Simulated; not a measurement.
# Pt4Al4Sm4, PBE: a self-consistent calculation at fixed positions

Program: an electronic-structure code (development build), plane waves with its own PAW datasets. The cell is a known structure type with other elements put in, then strained and with its atoms displaced. It was generated, and needn't be a real material.

## Input

Lengths are in Å, energies in eV and positions fractional. Keys for the starting density, mixing and convergence are left out.

```yaml
crystal:
  lattice:
    - [7.437263, -0.058342, 0.037969]
    - [-0.034927, 4.297422, 0.098595]
    - [0.041127, 0.178393, 8.252344]
  atoms:
    - { symbol: Pt, position: [0.777529, 0.242917, 0.392473] }
    - { symbol: Pt, position: [0.702857, 0.743145, 0.879828] }
    - { symbol: Pt, position: [0.30161, 0.255773, 0.118089] }
    - { symbol: Pt, position: [0.205251, 0.742745, 0.61998] }
    - { symbol: Al, position: [0.152595, 0.247974, 0.431097] }
    - { symbol: Al, position: [0.356195, 0.745864, 0.941226] }
    - { symbol: Al, position: [0.633398, 0.264637, 0.062689] }
    - { symbol: Al, position: [0.854951, 0.773797, 0.576329] }
    - { symbol: Sm, position: [0.472484, 0.745175, 0.330962] }
    - { symbol: Sm, position: [0.016962, 0.250537, 0.823158] }
    - { symbol: Sm, position: [0.97864, 0.76067, 0.185468] }
    - { symbol: Sm, position: [0.519487, 0.252457, 0.665344] }
kpoints:
  mp_grid: { grid: [3, 4, 3], shift: [0.5, 0.0, 0.0] }
magnetization:
  spin_polarized: false
scf:
  occupations: { method: fermi_dirac }
  lower_state_search: "off"
hamiltonian:
  pseudopotentials: { kind: paw }
  xc: pbe
basis:
  ecutwfc: 420
```

## Result

- Free energy: -85214.3285 eV per cell, -7101.1940 eV per atom (its zero depends on the PAW datasets)
- Energy extrapolated to zero smearing: -85212.7375 eV per cell
- Valence electrons: 148
- k-points at the start of the run: 19
- Spin: not polarised

Electrons near each atom are the smooth valence density's integral over a sphere (radii in Å: Pt 1.40, Al 1.40, Sm 1.40). The spheres may overlap, only waves up to 11 Å⁻¹ are summed, and the values aren't ionic charges.

| Atom | Electrons |
|---|---|
| Pt 1 | 16.99 |
| Pt 2 | 17.01 |
| Pt 3 | 17.06 |
| Pt 4 | 17.01 |
| Al 5 | 2.06 |
| Al 6 | 2.12 |
| Al 7 | 2.14 |
| Al 8 | 2.13 |
| Sm 9 | 13.71 |
| Sm 10 | 13.69 |
| Sm 11 | 13.66 |
| Sm 12 | 13.71 |

Long-wave Fourier components of the smooth valence density, as its integral over the cell times exp(-iG·r), in electrons:

| h k l | d, Å | Re | Im |
|---|---|---|---|
| 0 0 1 | 8.246 | -2.87 | 0.71 |
| 1 0 0 | 7.436 | -2.81 | 0.06 |
| 1 0 1 | 5.552 | 5.98 | 0.73 |
| 1 0 -1 | 5.493 | 8.16 | -2.22 |
| 0 1 0 | 4.294 | -0.88 | -0.05 |
| 0 0 2 | 4.123 | -16.5 | 0.14 |
| 0 1 1 | 3.880 | 0.21 | -1.01 |
| 1 -1 0 | 3.745 | 0.54 | -0.58 |
| 0 1 -1 | 3.741 | -1.34 | 1.57 |
| 2 0 0 | 3.718 | -5.01 | -0.35 |
| 1 1 0 | 3.692 | 2.57 | 3.06 |
| 1 0 2 | 3.622 | -44.8 | 1.54 |
| 1 0 -2 | 3.590 | 38.6 | 1.56 |
| 1 -1 -1 | 3.454 | 36.9 | 1.32 |

This state isn't known to be the ground state.
